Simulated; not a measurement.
# Ta2Sm3N6, r2SCAN: a self-consistent calculation at fixed positions

Program: an electronic-structure code (development build), plane waves with its own PAW datasets. The cell is a known structure type with other elements put in, then strained and with its atoms displaced. It was generated, and needn't be a real material.

## Input

Lengths are in Å, energies in eV and positions fractional. Keys for the starting density, mixing and convergence are left out.

```yaml
crystal:
  lattice:
    - [0.098581, 3.980154, -0.05079]
    - [4.104172, 0.098581, 0.02507]
    - [2.038353, 2.167051, -10.156782]
  atoms:
    - { symbol: Ta, position: [0.379929, 0.374721, 0.212464] }
    - { symbol: Ta, position: [0.605729, 0.605877, 0.795916] }
    - { symbol: Sm, position: [0.987558, 0.001776, 0.007398] }
    - { symbol: Sm, position: [0.79247, 0.834163, 0.365249] }
    - { symbol: Sm, position: [0.179313, 0.185767, 0.630367] }
    - { symbol: "N", position: [0.295221, 0.335021, 0.393463] }
    - { symbol: "N", position: [0.700184, 0.712567, 0.608054] }
    - { symbol: "N", position: [0.919691, 0.436069, 0.17447] }
    - { symbol: "N", position: [0.397393, 0.910055, 0.172203] }
    - { symbol: "N", position: [0.107274, 0.587135, 0.822535] }
    - { symbol: "N", position: [0.584594, 0.079749, 0.828144] }
kpoints:
  mp_grid: { grid: [5, 5, 2], shift: [0.0, 0.5, 0.5] }
magnetization:
  spin_polarized: false
scf:
  occupations: { method: gaussian, width: 0.1476 }
  lower_state_search: standard
hamiltonian:
  pseudopotentials: { kind: paw }
  xc: r2scan
basis:
  ecutwfc: 500
```

## Result

- Free energy: -46973.0813 eV per cell, -4270.2801 eV per atom (its zero depends on the PAW datasets)
- Energy extrapolated to zero smearing: -46972.9383 eV per cell
- Valence electrons: 104
- k-points at the start of the run: 25
- Spin: not polarised

Electrons near each atom are the smooth valence density's integral over a sphere (radii in Å: Ta 1.40, Sm 1.40, N 1.02). The spheres may overlap, only waves up to 11 Å⁻¹ are summed, and the values aren't ionic charges.

| Atom | Electrons |
|---|---|
| Ta 1 | 12.07 |
| Ta 2 | 11.99 |
| Sm 3 | 13.61 |
| Sm 4 | 13.65 |
| Sm 5 | 13.62 |
| N 6 | 4.99 |
| N 7 | 4.91 |
| N 8 | 5.01 |
| N 9 | 4.96 |
| N 10 | 5.02 |
| N 11 | 4.94 |

Long-wave Fourier components of the smooth valence density, as its integral over the cell times exp(-iG·r), in electrons:

| h k l | d, Å | Re | Im |
|---|---|---|---|
| 0 0 1 | 10.141 | 2.45 | -1.05 |
| 0 0 2 | 5.070 | -15.6 | -0.43 |
| 0 1 0 | 4.029 | 4.77 | -0.27 |
| 0 1 1 | 4.009 | 2.61 | -0.50 |
| 1 0 1 | 3.921 | 3.69 | 0.10 |
| 1 0 0 | 3.882 | 3.12 | -0.09 |
| 0 1 -1 | 3.527 | 4.30 | 1.41 |
| 0 1 2 | 3.485 | 3.43 | -1.44 |
| 1 0 2 | 3.466 | 2.40 | -2.33 |
| 1 0 -1 | 3.389 | 4.29 | 0.55 |
| 0 0 3 | 3.380 | 2.62 | -0.09 |
| 1 1 1 | 2.927 | 31.0 | 1.33 |
| 0 1 -2 | 2.903 | 28.0 | 0.98 |
| 1 0 3 | 2.877 | 27.6 | 1.56 |

This state isn't known to be the ground state.
